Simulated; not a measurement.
# Pd2Sb2, PBEsol: a self-consistent calculation at fixed positions

Program: an electronic-structure code (development build), plane waves with its own PAW datasets. The cell matches entry 9008907 of the Crystallography Open Database, at 0.988 times its volume per atom.

## Input

Lengths are in Å, energies in eV and positions fractional. Keys for the starting density, mixing and convergence are left out.

```yaml
crystal:
  lattice:
    - [2.027005, 3.510872, 0.0]
    - [-2.027005, 3.510872, 0.0]
    - [0.0, 0.0, 5.560069]
  atoms:
    - { symbol: Pd, position: [0.0, 0.0, 0.0], spin: 1, spin_axis: [1.0, 0.0, 0.0] }
    - { symbol: Pd, position: [0.0, 0.0, 0.5], spin: 1, spin_axis: [-0.5, 0.86602, 0.0] }
    - { symbol: Sb, position: [0.33333, 0.33334, 0.25] }
    - { symbol: Sb, position: [0.66666, 0.66667, 0.75] }
kpoints:
  mp_grid: { grid: [5, 5, 3], shift: [0.0, 0.0, 0.5] }
magnetization:
  noncollinear: true
  spin_orbit: false
scf:
  occupations: { method: gaussian, width: 0.0192 }
hamiltonian:
  pseudopotentials: { kind: paw }
  xc: pbesol
basis:
  ecutwfc: 420
```

## Result

- Free energy: -26631.3019 eV per cell, -6657.8255 eV per atom (its zero depends on the PAW datasets)
- Energy extrapolated to zero smearing: -26631.3014 eV per cell
- Valence electrons: 66
- k-points at the start of the run: 10
- Spin: spinor wavefunctions
- Total spin moment of the cell: about (0.1, 0.1, 0.0) μB

Electrons near each atom are the smooth valence density's integral over a sphere (radii in Å: Pd 1.40, Sb 1.40). The spheres may overlap, only waves up to 11 Å⁻¹ are summed, and the values aren't ionic charges. The spin moments are the program's own, under a smooth weight round each atom that overlaps its neighbours', so an atom can show some of a neighbour's spin and they needn't add up to the total.

| Atom | Electrons | Spin moment (x, y, z), μB |
|---|---|---|
| Pd 1 | 17.51 | 0.01, 0.01, 0.00 |
| Pd 2 | 17.51 | 0.01, 0.01, 0.00 |
| Sb 3 | 13.16 | 0.01, 0.01, 0.00 |
| Sb 4 | 13.16 | 0.01, 0.01, 0.00 |

Long-wave Fourier components of the smooth valence density, as its integral over the cell times exp(-iG·r), in electrons:

| h k l | d, Å | Re | Im |
|---|---|---|---|
| 0 1 0 | 3.511 | 16.0 | 0.00 |
| 1 0 0 | 3.511 | 16.0 | 0.00 |
| 1 1 0 | 3.511 | 16.0 | 0.00 |
| 0 1 1 | 2.969 | -15.2 | 0.00 |
| 0 1 -1 | 2.969 | 15.2 | 0.00 |
| 1 0 1 | 2.969 | -15.2 | 0.00 |
| 1 0 -1 | 2.969 | 15.2 | 0.00 |
| 1 1 1 | 2.969 | 15.2 | 0.00 |
| 1 1 -1 | 2.969 | -15.2 | 0.00 |
| 0 0 2 | 2.780 | 5.31 | 0.00 |
| 0 1 2 | 2.179 | 23.1 | 0.00 |
| 0 1 -2 | 2.179 | 23.1 | 0.00 |
| 1 0 2 | 2.179 | 23.1 | 0.00 |
| 1 0 -2 | 2.179 | 23.1 | 0.00 |

This state isn't known to be the ground state.
